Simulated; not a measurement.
# Se4Rh2Cd, r2SCAN +U: a self-consistent calculation at fixed positions

Program: an electronic-structure code (development build), plane waves with its own PAW datasets. The cell is a known structure type with other elements put in, at an estimated volume. It was generated, and needn't be a real material.

## Input

Lengths are in Å, energies in eV and positions fractional. Keys for the starting density, mixing and convergence are left out.

```yaml
crystal:
  lattice:
    - [0.0, 5.774657, 0.0]
    - [5.774657, 0.0, 0.0]
    - [2.887328, 2.887328, -5.365698]
  atoms:
    - { symbol: Se, position: [0.405, 0.405, 0.73], spin: 0.6 }
    - { symbol: Se, position: [0.595, 0.135, 0.27], spin: 0.6 }
    - { symbol: Se, position: [0.865, 0.865, 0.73], spin: 0.6 }
    - { symbol: Se, position: [0.135, 0.595, 0.27], spin: 0.6 }
    - { symbol: Rh, position: [0.75, 0.25, 0.5], spin: 0.0 }
    - { symbol: Rh, position: [0.5, 0.5, 0.0], spin: -3.82 }
    - { symbol: Cd, position: [0.0, 0.0, 0.0], spin: 0.6 }
kpoints:
  mp_grid: { grid: [4, 4, 4], shift: [0.0, 0.0, 0.5] }
magnetization:
  spin_polarized: true
  magnetic_field: -13.81
scf:
  occupations: { method: cold, width: 0.0131 }
  lower_state_search: "off"
hamiltonian:
  pseudopotentials: { kind: paw }
  xc: r2scan
  hubbard:
    projectors: all-electron-ortho-atomic
    sites: [{ species: Rh, l: d, u_eff: 1.29 }]
basis:
  ecutwfc: 500
```

## Result

- Free energy: -43010.7755 eV per cell, -6144.3965 eV per atom (its zero depends on the PAW datasets)
- Valence electrons: 118
- Spin: collinear
- Total spin moment of the cell: about -0.9 μB

Electrons near each atom are the smooth valence density's integral over a sphere (radii in Å: Se 1.40, Rh 1.40, Cd 1.40). The spheres may overlap, only waves up to 11 Å⁻¹ are summed, and the values aren't ionic charges. The spin moments are the program's own, from other spheres that don't overlap.

| Atom | Electrons | Spin moment, μB |
|---|---|---|
| Se 1 | 15.14 | -0.04 |
| Se 2 | 15.14 | -0.04 |
| Se 3 | 15.14 | -0.04 |
| Se 4 | 15.14 | -0.04 |
| Rh 5 | 16.34 | -0.29 |
| Rh 6 | 16.39 | -0.20 |
| Cd 7 | 18.77 | -0.01 |

Long-wave Fourier components of the smooth valence density, as its integral over the cell times exp(-iG·r), in electrons:

| h k l | d, Å | Re | Im |
|---|---|---|---|
| 0 0 1 | 5.366 | 10.3 | 0.00 |
| 0 1 1 | 5.085 | -1.76 | 14.2 |
| 1 0 1 | 5.085 | -1.76 | -14.2 |
| 0 1 0 | 5.085 | -1.76 | -14.2 |
| 1 0 0 | 5.085 | -1.76 | 14.2 |
| 1 1 1 | 4.083 | 16.5 | 0.00 |
| 1 -1 0 | 4.083 | 16.5 | 0.00 |
| 1 1 0 | 3.249 | 36.7 | 44.5 |
| 1 1 2 | 3.249 | 36.7 | -44.5 |
| 1 -1 1 | 3.249 | 36.7 | 44.5 |
| 1 -1 -1 | 3.249 | 36.7 | -44.5 |
| 0 1 -1 | 3.041 | 7.35 | 10.7 |
| 1 0 -1 | 3.041 | 7.35 | -10.7 |
| 0 1 2 | 3.041 | 7.35 | -10.7 |

This state isn't known to be the ground state.
